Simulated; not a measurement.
# Br2N2Zr2, HSE06: a self-consistent calculation at fixed positions

Program: an electronic-structure code (development build), plane waves with its own PAW datasets. The cell is a known structure type with other elements put in, at an estimated volume. It was generated, and needn't be a real material.

## Input

Lengths are in Å, energies in eV and positions fractional. Keys for the starting density, mixing and convergence are left out.

```yaml
crystal:
  lattice:
    - [3.98569, 0.0, 0.0]
    - [0.0, 3.447745, 0.0]
    - [0.0, 0.0, 8.36932]
  atoms:
    - { symbol: Br, position: [0.25, 0.25, 0.3393] }
    - { symbol: Br, position: [0.75, 0.75, 0.6607] }
    - { symbol: "N", position: [0.25, 0.25, 0.959] }
    - { symbol: "N", position: [0.75, 0.75, 0.041] }
    - { symbol: Zr, position: [0.25, 0.75, 0.1] }
    - { symbol: Zr, position: [0.75, 0.25, 0.9] }
kpoints:
  mp_grid: { grid: [3, 4, 1], shift: [0, 0, 0] }
magnetization:
  spin_polarized: false
scf:
  occupations: { method: fermi_dirac, width: 0.0626 }
hamiltonian:
  pseudopotentials: { kind: paw }
  xc: hse06
basis:
  ecutwfc: 420
```

## Result

The hybrid ran on the mesh above. Its free energy and density were then corrected to a 5×5×2 mesh, by adding the change that a PBE run showed between the two meshes.

- Free energy: -14719.8442 eV per cell, -2453.3074 eV per atom (its zero depends on the PAW datasets)
- Valence electrons: 48
- k-points at the start of the run: 6
- Spin: not polarised

Electrons near each atom are the smooth valence density's integral over a sphere (radii in Å: Br 1.40, N 1.02, Zr 1.40). The spheres may overlap, only waves up to 11 Å⁻¹ are summed, and the values aren't ionic charges.

| Atom | Electrons |
|---|---|
| Br 1 | 6.22 |
| Br 2 | 6.22 |
| N 3 | 5.21 |
| N 4 | 5.21 |
| Zr 5 | 10.60 |
| Zr 6 | 10.60 |

Long-wave Fourier components of the smooth valence density, as its integral over the cell times exp(-iG·r), in electrons:

| h k l | d, Å | Re | Im |
|---|---|---|---|
| 0 0 1 | 8.369 | 19.9 | 0.00 |
| 0 0 2 | 4.185 | 8.48 | 0.00 |
| 1 0 1 | 3.599 | -12.6 | 0.00 |
| 1 0 -1 | 3.599 | 12.6 | 0.00 |
| 0 1 1 | 3.188 | 3.71 | 0.00 |
| 0 1 -1 | 3.188 | -3.71 | 0.00 |
| 1 0 2 | 2.886 | -2.60 | 0.00 |
| 1 0 -2 | 2.886 | 2.60 | 0.00 |
| 0 0 3 | 2.790 | 6.55 | 0.00 |
| 0 1 2 | 2.661 | 16.8 | 0.00 |
| 0 1 -2 | 2.661 | -16.8 | 0.00 |
| 1 1 0 | 2.607 | -0.63 | 0.00 |
| 1 -1 0 | 2.607 | 0.63 | 0.00 |
| 1 1 1 | 2.490 | 3.67 | 0.00 |

This state isn't known to be the ground state.
